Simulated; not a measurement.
# O2Pd2, r2SCAN: a self-consistent calculation at fixed positions

Program: an electronic-structure code (development build), plane waves with its own PAW datasets. The cell is disordered. It was generated, and needn't be a real material.

## Input

Lengths are in Å, energies in eV and positions fractional. Keys for the starting density, mixing and convergence are left out.

```yaml
crystal:
  lattice:
    - [4.093352, -1.165993, 0.080371]
    - [-0.389922, 4.435991, -0.562835]
    - [-0.596927, 0.255939, 2.997022]
  atoms:
    - { symbol: O, position: [0.693583, 0.356659, 0.301773] }
    - { symbol: O, position: [0.885832, 0.559172, 0.860814] }
    - { symbol: Pd, position: [0.60153, 0.912879, 0.830448] }
    - { symbol: Pd, position: [0.196347, 0.272137, 0.547149] }
kpoints:
  mp_grid: { grid: [5, 4, 6], shift: [0.0, 0.5, 0.0] }
magnetization:
  spin_polarized: false
scf:
  occupations: { method: fermi_dirac }
  lower_state_search: "off"
hamiltonian:
  pseudopotentials: { kind: paw }
  xc: r2scan
basis:
  ecutwfc: 500
```

## Result

- Free energy: -15099.7653 eV per cell, -3774.9413 eV per atom (its zero depends on the PAW datasets)
- Energy extrapolated to zero smearing: -15099.6933 eV per cell
- Valence electrons: 48
- k-points at the start of the run: 60
- Spin: not polarised

Electrons near each atom are the smooth valence density's integral over a sphere (radii in Å: O 0.95, Pd 1.40). The spheres may overlap, only waves up to 11 Å⁻¹ are summed, and the values aren't ionic charges.

| Atom | Electrons |
|---|---|
| O 1 | 5.40 |
| O 2 | 5.37 |
| Pd 3 | 17.04 |
| Pd 4 | 17.07 |

Long-wave Fourier components of the smooth valence density, as the integral over the cell of the density times exp(-iG·r), in electrons:

| h k l | d, Å | Re | Im |
|---|---|---|---|
| 0 1 0 | 4.173 | 2.35 | -8.70 |
| 1 0 0 | 3.885 | -4.42 | 3.00 |
| 1 -1 0 | 3.574 | 2.10 | 9.90 |
| 0 0 1 | 2.995 | -4.06 | 12.8 |
| 1 0 -1 | 2.663 | -3.98 | 15.7 |
| 0 1 -1 | 2.557 | 9.56 | 7.30 |
| 1 -1 -1 | 2.433 | -0.86 | -0.82 |
| 1 1 0 | 2.432 | -18.9 | -3.31 |
| 0 1 1 | 2.326 | -1.55 | 18.6 |
| 1 -2 0 | 2.208 | -0.01 | 19.1 |
| 1 -1 1 | 2.179 | -17.5 | -1.02 |
| 1 0 1 | 2.159 | -4.67 | 8.19 |
| 1 1 -1 | 2.095 | 1.11 | 15.8 |
| 0 2 0 | 2.086 | -2.37 | 10.1 |

This state isn't known to be the ground state.
